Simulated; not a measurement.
# Sc4Cr4O4Bi4, PBE +U: a self-consistent calculation at fixed positions

Program: an electronic-structure code (development build), plane waves with its own PAW datasets. The cell is a known structure type with other elements put in, at an estimated volume. It was generated, and needn't be a real material.

## Input

Lengths are in Å, energies in eV and positions fractional. Keys for the starting density, mixing and convergence are left out.

```yaml
crystal:
  lattice:
    - [0.0, 6.36224034, 0.0]
    - [3.67324889, 0.0, 0.0]
    - [0.0, -2.12074678, 11.31155556]
  atoms:
    - { symbol: Sc, position: [0.0, 0.0, 0.0] }
    - { symbol: Sc, position: [0.5, 0.5, 0.0] }
    - { symbol: Sc, position: [0.0, 0.5, 0.5] }
    - { symbol: Sc, position: [0.5, 0.0, 0.5] }
    - { symbol: Cr, position: [0.23919, 0.5, 0.21757] }
    - { symbol: Cr, position: [0.73919, 0.0, 0.21757] }
    - { symbol: Cr, position: [0.26081, 0.0, 0.78243] }
    - { symbol: Cr, position: [0.76081, 0.5, 0.78243] }
    - { symbol: O, position: [0.19972, 0.0, 0.59916] }
    - { symbol: O, position: [0.69972, 0.5, 0.59916] }
    - { symbol: O, position: [0.30028, 0.5, 0.40084] }
    - { symbol: O, position: [0.80028, 0.0, 0.40084] }
    - { symbol: Bi, position: [0.11816, 0.5, 0.85448] }
    - { symbol: Bi, position: [0.61816, 0.0, 0.85448] }
    - { symbol: Bi, position: [0.38184, 0.0, 0.14552] }
    - { symbol: Bi, position: [0.88184, 0.5, 0.14552] }
kpoints:
  mp_grid: { grid: [3, 5, 2], shift: [0.0, 0.5, 0.0] }
magnetization:
  spin_polarized: true
scf:
  occupations: { method: gaussian, width: 0.0635 }
hamiltonian:
  pseudopotentials: { kind: paw }
  xc: pbe
  hubbard: { projectors: atomic, sites: [{ species: Cr, l: d, u_eff: 2.44 }] }
basis:
  ecutwfc: 420
```

## Result

- Free energy: -73892.1622 eV per cell, -4618.2601 eV per atom (its zero depends on the PAW datasets)
- Energy extrapolated to zero smearing: -73892.1554 eV per cell
- Valence electrons: 184
- k-points at the start of the run: 16 (the crystal's symmetry wasn't imposed)
- Spin: collinear
- Total spin moment of the cell: about 0.0 μB

Electrons near each atom are the smooth valence density's integral over a sphere (radii in Å: Sc 1.40, Cr 1.40, O 0.95, Bi 1.40). The spheres may overlap, only waves up to 11 Å⁻¹ are summed, and the values aren't ionic charges. The spin moments are the program's own, from other spheres that don't overlap.

| Atom | Electrons | Spin moment, μB |
|---|---|---|
| Sc 1 | 10.16 | 0.00 |
| Sc 2 | 10.16 | 0.00 |
| Sc 3 | 9.20 | 0.00 |
| Sc 4 | 9.20 | 0.00 |
| Cr 5 | 14.23 | -2.76 |
| Cr 6 | 14.23 | -2.76 |
| Cr 7 | 14.23 | 2.76 |
| Cr 8 | 14.23 | 2.76 |
| O 9 | 5.58 | 0.00 |
| O 10 | 5.58 | 0.00 |
| O 11 | 5.58 | 0.00 |
| O 12 | 5.58 | 0.00 |
| Bi 13 | 13.79 | -0.02 |
| Bi 14 | 13.79 | -0.02 |
| Bi 15 | 13.79 | 0.02 |
| Bi 16 | 13.79 | 0.02 |

Long-wave Fourier components of the smooth valence density, as its integral over the cell times exp(-iG·r), in electrons:

| h k l | d, Å | Re | Im |
|---|---|---|---|
| 0 0 1 | 11.312 | 26.7 | 0.00 |
| 0 0 2 | 5.656 | -14.2 | 0.00 |
| 0 0 3 | 3.771 | -54.6 | 0.00 |
| 1 1 0 | 3.167 | -21.1 | 0.00 |
| 1 -1 0 | 3.167 | -21.1 | 0.00 |
| 2 0 -1 | 3.167 | -21.1 | 0.00 |
| 1 1 -1 | 3.127 | -24.5 | 0.00 |
| 1 -1 -1 | 3.127 | -24.5 | 0.00 |
| 2 0 0 | 3.127 | -24.5 | 0.00 |
| 1 1 1 | 2.979 | 35.6 | 0.00 |
| 1 -1 1 | 2.979 | 35.6 | 0.00 |
| 2 0 -2 | 2.979 | 35.6 | 0.00 |
| 1 1 -2 | 2.880 | 30.9 | 0.00 |
| 1 -1 -2 | 2.880 | 30.9 | 0.00 |

This state isn't known to be the ground state.
